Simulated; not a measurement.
# SnF2N2H4, r2SCAN: a self-consistent calculation at fixed positions

Program: an electronic-structure code (development build), plane waves with its own PAW datasets. The cell is strained, with displaced atoms. It was generated, and needn't be a real material.

## Input

Lengths are in Å, energies in eV and positions fractional. Keys for the starting density, mixing and convergence are left out.

```yaml
crystal:
  lattice:
    - [0.032348, 3.206534, 0.029463]
    - [5.215671, -1.55003, -0.038301]
    - [1.357265, -0.030414, -4.777234]
  atoms:
    - { symbol: Sn, position: [0.999046, 0.00573, 0.996133] }
    - { symbol: F, position: [0.892577, 0.769971, 0.745336] }
    - { symbol: F, position: [0.128158, 0.242792, 0.234907] }
    - { symbol: "N", position: [0.595886, 0.209488, 0.775094] }
    - { symbol: "N", position: [0.38807, 0.787569, 0.238991] }
    - { symbol: H, position: [0.600676, 0.214099, 0.561939] }
    - { symbol: H, position: [0.400739, 0.778796, 0.428416] }
    - { symbol: H, position: [0.699705, 0.399555, 0.774433] }
    - { symbol: H, position: [0.316301, 0.594531, 0.221961] }
kpoints:
  mp_grid: { grid: [6, 4, 4], shift: [0.0, 0.5, 0.0] }
magnetization:
  spin_polarized: false
scf:
  occupations: { method: fermi_dirac }
  lower_state_search: "off"
hamiltonian:
  pseudopotentials: { kind: paw }
  xc: r2scan
basis:
  ecutwfc: 500
```

## Result

- Free energy: -8494.9236 eV per cell, -943.8804 eV per atom (its zero depends on the PAW datasets)
- Energy extrapolated to zero smearing: -8494.9236 eV per cell
- Valence electrons: 42
- k-points at the start of the run: 48
- Spin: not polarised

Electrons near each atom are the smooth valence density's integral over a sphere (radii in Å: Sn 1.40, F 0.96, N 1.02, H 0.66). The spheres may overlap, only waves up to 11 Å⁻¹ are summed, and the values aren't ionic charges.

| Atom | Electrons |
|---|---|
| Sn 1 | 12.92 |
| F 2 | 6.77 |
| F 3 | 6.78 |
| N 4 | 5.46 |
| N 5 | 5.49 |
| H 6 | 0.88 |
| H 7 | 1.13 |
| H 8 | 1.00 |
| H 9 | 0.92 |

Long-wave Fourier components of the smooth valence density, as its integral over the cell times exp(-iG·r), in electrons:

| h k l | d, Å | Re | Im |
|---|---|---|---|
| 0 1 0 | 5.025 | 13.3 | -0.39 |
| 0 0 1 | 4.771 | 11.0 | 0.18 |
| 0 1 1 | 4.070 | 6.78 | -0.66 |
| 1 0 0 | 3.076 | 9.49 | -0.76 |
| 0 1 -1 | 3.061 | 11.1 | -2.00 |
| 1 -1 0 | 3.033 | 9.66 | -0.04 |
| 1 -1 -1 | 2.686 | -4.53 | 0.37 |
| 1 0 1 | 2.668 | -4.32 | 0.28 |
| 0 2 1 | 2.532 | 7.38 | -0.32 |
| 0 2 0 | 2.513 | -8.69 | 0.17 |
| 1 0 -1 | 2.510 | 18.4 | -0.77 |
| 1 -1 1 | 2.449 | 18.2 | 0.65 |
| 0 1 2 | 2.433 | 5.49 | -0.06 |
| 0 0 2 | 2.385 | -8.60 | -0.35 |

This state isn't known to be the ground state.
